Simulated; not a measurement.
# S6Ti4, r2SCAN: a self-consistent calculation at fixed positions

Program: an electronic-structure code (development build), plane waves with its own PAW datasets. The cell is a known structure type with other elements put in, then strained and with its atoms displaced. It was generated, and needn't be a real material.

## Input

Lengths are in Å, energies in eV and positions fractional. Keys for the starting density, mixing and convergence are left out.

```yaml
crystal:
  lattice:
    - [-0.077595, 6.377536, -0.086892]
    - [5.767676, -3.256102, 0.033879]
    - [3.719344, 0.037331, -6.197189]
  atoms:
    - { symbol: S, position: [0.764471, 0.399424, 0.942864], spin: 0.0 }
    - { symbol: S, position: [0.596044, 0.350848, 0.489077], spin: 0.0 }
    - { symbol: S, position: [0.116576, 0.028787, 0.984567], spin: 0.0 }
    - { symbol: S, position: [0.924208, 0.989299, 0.497622], spin: 0.0 }
    - { symbol: S, position: [0.413312, 0.681413, 0.981998], spin: 0.0 }
    - { symbol: S, position: [0.263244, 0.687133, 0.492567], spin: 0.0 }
    - { symbol: Ti, position: [0.477806, 0.125697, 0.855118], spin: 1.0 }
    - { symbol: Ti, position: [0.5852, 0.085213, 0.409399], spin: 1.0 }
    - { symbol: Ti, position: [0.160863, 0.453167, 0.866636], spin: 1.0 }
    - { symbol: Ti, position: [0.259666, 0.384185, 0.393646], spin: 1.0 }
kpoints:
  mp_grid: { grid: [4, 4, 3], shift: [0.5, 0.5, 0.5] }
magnetization:
  spin_polarized: true
scf:
  occupations: { method: cold, width: 0.0601 }
hamiltonian:
  pseudopotentials: { kind: paw }
  xc: r2scan
basis:
  ecutwfc: 500
```

## Result

- Free energy: -15462.6158 eV per cell, -1546.2616 eV per atom (its zero depends on the PAW datasets)
- Energy extrapolated to zero smearing: -15462.6159 eV per cell
- Valence electrons: 84
- k-points at the start of the run: 24
- Spin: collinear
- Total spin moment of the cell: about 4.0 μB

Electrons near each atom are the smooth valence density's integral over a sphere (radii in Å: S 1.32, Ti 1.40). The spheres may overlap, only waves up to 11 Å⁻¹ are summed, and the values aren't ionic charges. The spin moments are the program's own, from other spheres that don't overlap.

| Atom | Electrons | Spin moment, μB |
|---|---|---|
| S 1 | 5.47 | -0.03 |
| S 2 | 5.77 | -0.02 |
| S 3 | 5.45 | -0.02 |
| S 4 | 5.40 | -0.06 |
| S 5 | 5.60 | -0.03 |
| S 6 | 5.62 | -0.03 |
| Ti 7 | 11.38 | 0.51 |
| Ti 8 | 11.27 | 0.85 |
| Ti 9 | 11.26 | 0.56 |
| Ti 10 | 11.08 | 0.76 |

Long-wave Fourier components of the smooth valence density, as the integral over the cell of the density times exp(-iG·r), in electrons:

| h k l | d, Å | Re | Im |
|---|---|---|---|
| 0 0 1 | 6.189 | -3.93 | 6.05 |
| 0 1 1 | 5.451 | -3.10 | 0.65 |
| 1 -1 0 | 5.431 | -10.7 | 6.55 |
| 1 0 0 | 5.263 | -13.6 | -15.2 |
| 0 1 0 | 4.905 | -2.18 | -19.4 |
| 1 0 1 | 4.776 | 7.62 | -2.79 |
| 1 -1 -1 | 4.748 | -6.19 | 1.69 |
| 1 -1 1 | 3.635 | 1.58 | -8.91 |
| 0 1 2 | 3.582 | 18.8 | -3.37 |
| 1 0 -1 | 3.523 | 1.75 | -4.42 |
| 1 -2 -1 | 3.310 | 3.53 | -23.4 |
| 1 1 1 | 3.242 | -1.94 | -17.6 |
| 2 -1 0 | 3.187 | 30.1 | 2.70 |
| 0 1 -1 | 3.136 | -4.32 | 4.21 |

This state isn't known to be the ground state.
